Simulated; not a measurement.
# Ba2CaTeO6, r2SCAN: a self-consistent calculation at fixed positions

Program: an electronic-structure code (development build), plane waves with its own PAW datasets. The cell matches entry 2311579 of the Crystallography Open Database, at 1.003 times its volume per atom.

## Input

Lengths are in Å, energies in eV and positions fractional. Keys for the starting density, mixing and convergence are left out.

```yaml
crystal:
  lattice:
    - [0.0, 4.181542, 4.181542]
    - [4.181542, 0.0, 4.181542]
    - [4.181542, 4.181542, 0.0]
  atoms:
    - { symbol: Ba, position: [0.25, 0.25, 0.25] }
    - { symbol: Ba, position: [0.75, 0.75, 0.75] }
    - { symbol: Ca, position: [0.0, 0.0, 0.0] }
    - { symbol: Te, position: [0.5, 0.5, 0.5] }
    - { symbol: O, position: [0.731, 0.269, 0.269] }
    - { symbol: O, position: [0.269, 0.731, 0.269] }
    - { symbol: O, position: [0.269, 0.731, 0.731] }
    - { symbol: O, position: [0.731, 0.269, 0.731] }
    - { symbol: O, position: [0.269, 0.269, 0.731] }
    - { symbol: O, position: [0.731, 0.731, 0.269] }
kpoints:
  mp_grid: { grid: [4, 4, 4], shift: [0.0, 0.0, 0.0] }
magnetization:
  spin_polarized: false
scf:
  occupations: { method: fermi_dirac }
  lower_state_search: "off"
hamiltonian:
  pseudopotentials: { kind: paw }
  xc: r2scan
basis:
  ecutwfc: 500
```

## Result

- Free energy: -24167.5921 eV per cell, -2416.7592 eV per atom (its zero depends on the PAW datasets)
- Energy extrapolated to zero smearing: -24167.5921 eV per cell
- Valence electrons: 82
- k-points at the start of the run: 8
- Spin: not polarised

Electrons near each atom are the smooth valence density's integral over a sphere (radii in Å: Ba 1.40, Ca 1.40, Te 1.40, O 0.95). The spheres may overlap, only waves up to 11 Å⁻¹ are summed, and the values aren't ionic charges.

| Atom | Electrons |
|---|---|
| Ba 1 | 7.35 |
| Ba 2 | 7.35 |
| Ca 3 | 8.80 |
| Te 4 | 15.31 |
| O 5 | 5.78 |
| O 6 | 5.78 |
| O 7 | 5.78 |
| O 8 | 5.78 |
| O 9 | 5.78 |
| O 10 | 5.78 |

Long-wave Fourier components of the smooth valence density, as its integral over the cell times exp(-iG·r), in electrons:

| h k l | d, Å | Re | Im |
|---|---|---|---|
| 0 0 1 | 4.828 | -8.57 | 0.00 |
| 0 1 0 | 4.828 | -8.57 | 0.00 |
| 1 0 0 | 4.828 | -8.57 | 0.00 |
| 1 1 1 | 4.828 | -8.57 | 0.00 |
| 0 1 1 | 4.181 | 18.5 | 0.00 |
| 1 0 1 | 4.181 | 18.5 | 0.00 |
| 1 1 0 | 4.181 | 18.5 | 0.00 |
| 0 1 -1 | 2.957 | 12.7 | 0.00 |
| 1 0 -1 | 2.957 | 12.7 | 0.00 |
| 1 1 2 | 2.957 | 12.7 | 0.00 |
| 1 2 1 | 2.957 | 12.7 | 0.00 |
| 1 -1 0 | 2.957 | 12.7 | 0.00 |
| 2 1 1 | 2.957 | 12.7 | 0.00 |
| 0 1 2 | 2.522 | -2.09 | 0.00 |

This state isn't known to be the ground state.
